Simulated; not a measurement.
# Sr4Cd2Na4, a composed functional: a self-consistent calculation at fixed positions

Program: an electronic-structure code (development build), plane waves with its own PAW datasets. The cell is a known structure type with other elements put in, at an estimated volume. It was generated, and needn't be a real material.

## Input

Lengths are in Å, energies in eV and positions fractional. Keys for the starting density, mixing and convergence are left out.

```yaml
crystal:
  lattice:
    - [4.477293, 0.0, 0.0]
    - [2.238647, -8.511681, 0.0]
    - [0.0, 0.0, -7.642084]
  atoms:
    - { symbol: Sr, position: [0.29708, 0.40584, 0.39476] }
    - { symbol: Sr, position: [0.70292, 0.59416, 0.89476] }
    - { symbol: Sr, position: [0.46603, 0.06794, 0.73448] }
    - { symbol: Sr, position: [0.53397, 0.93206, 0.23448] }
    - { symbol: Cd, position: [0.09575, 0.8085, 0.57788] }
    - { symbol: Cd, position: [0.90425, 0.1915, 0.07788] }
    - { symbol: Na, position: [0.06294, 0.87412, 0.94128] }
    - { symbol: Na, position: [0.93706, 0.12588, 0.44128] }
    - { symbol: Na, position: [0.32509, 0.34982, 0.98596] }
    - { symbol: Na, position: [0.67491, 0.65018, 0.48596] }
kpoints:
  mp_grid: { grid: [3, 1, 2], shift: [0, 0, 0] }
magnetization:
  spin_polarized: false
scf:
  occupations: { method: fermi_dirac }
hamiltonian:
  pseudopotentials: { kind: paw }
  xc: { preset: r2scan0, exx: 0.197 }
basis:
  ecutwfc: 500
```

## Result

The hybrid ran on the mesh above. Its free energy and density were then corrected to a 4×2×3 mesh, by adding the change that an r2SCAN run showed between the two meshes.

- Free energy: -36705.6863 eV per cell, -3670.5686 eV per atom (its zero depends on the PAW datasets)
- Valence electrons: 116
- k-points at the start of the run: 4
- Spin: not polarised

Electrons near each atom are the smooth valence density's integral over a sphere (radii in Å: Sr 1.40, Cd 1.40, Na 1.40). The spheres may overlap, only waves up to 11 Å⁻¹ are summed, and the values aren't ionic charges.

| Atom | Electrons |
|---|---|
| Sr 1 | 8.00 |
| Sr 2 | 8.00 |
| Sr 3 | 8.06 |
| Sr 4 | 8.06 |
| Cd 5 | 18.87 |
| Cd 6 | 18.87 |
| Na 7 | 8.52 |
| Na 8 | 8.52 |
| Na 9 | 8.49 |
| Na 10 | 8.49 |

Long-wave Fourier components of the smooth valence density, as its integral over the cell times exp(-iG·r), in electrons:

| h k l | d, Å | Re | Im |
|---|---|---|---|
| 0 1 0 | 8.512 | 17.1 | 0.00 |
| 0 1 1 | 5.686 | -17.5 | -24.3 |
| 0 1 -1 | 5.686 | 17.5 | -24.3 |
| 1 0 0 | 4.330 | 17.8 | 0.00 |
| 1 1 0 | 4.330 | 17.8 | 0.00 |
| 0 2 0 | 4.256 | -15.8 | 0.00 |
| 0 0 2 | 3.821 | 33.4 | -4.52 |
| 1 0 1 | 3.767 | 6.95 | 6.34 |
| 1 0 -1 | 3.767 | -6.95 | 6.34 |
| 1 1 1 | 3.767 | -6.95 | -6.34 |
| 1 1 -1 | 3.767 | 6.95 | -6.34 |
| 0 2 1 | 3.718 | -1.15 | 1.33 |
| 0 2 -1 | 3.718 | 1.15 | 1.33 |
| 1 2 0 | 3.515 | 11.7 | 0.00 |

This state isn't known to be the ground state.
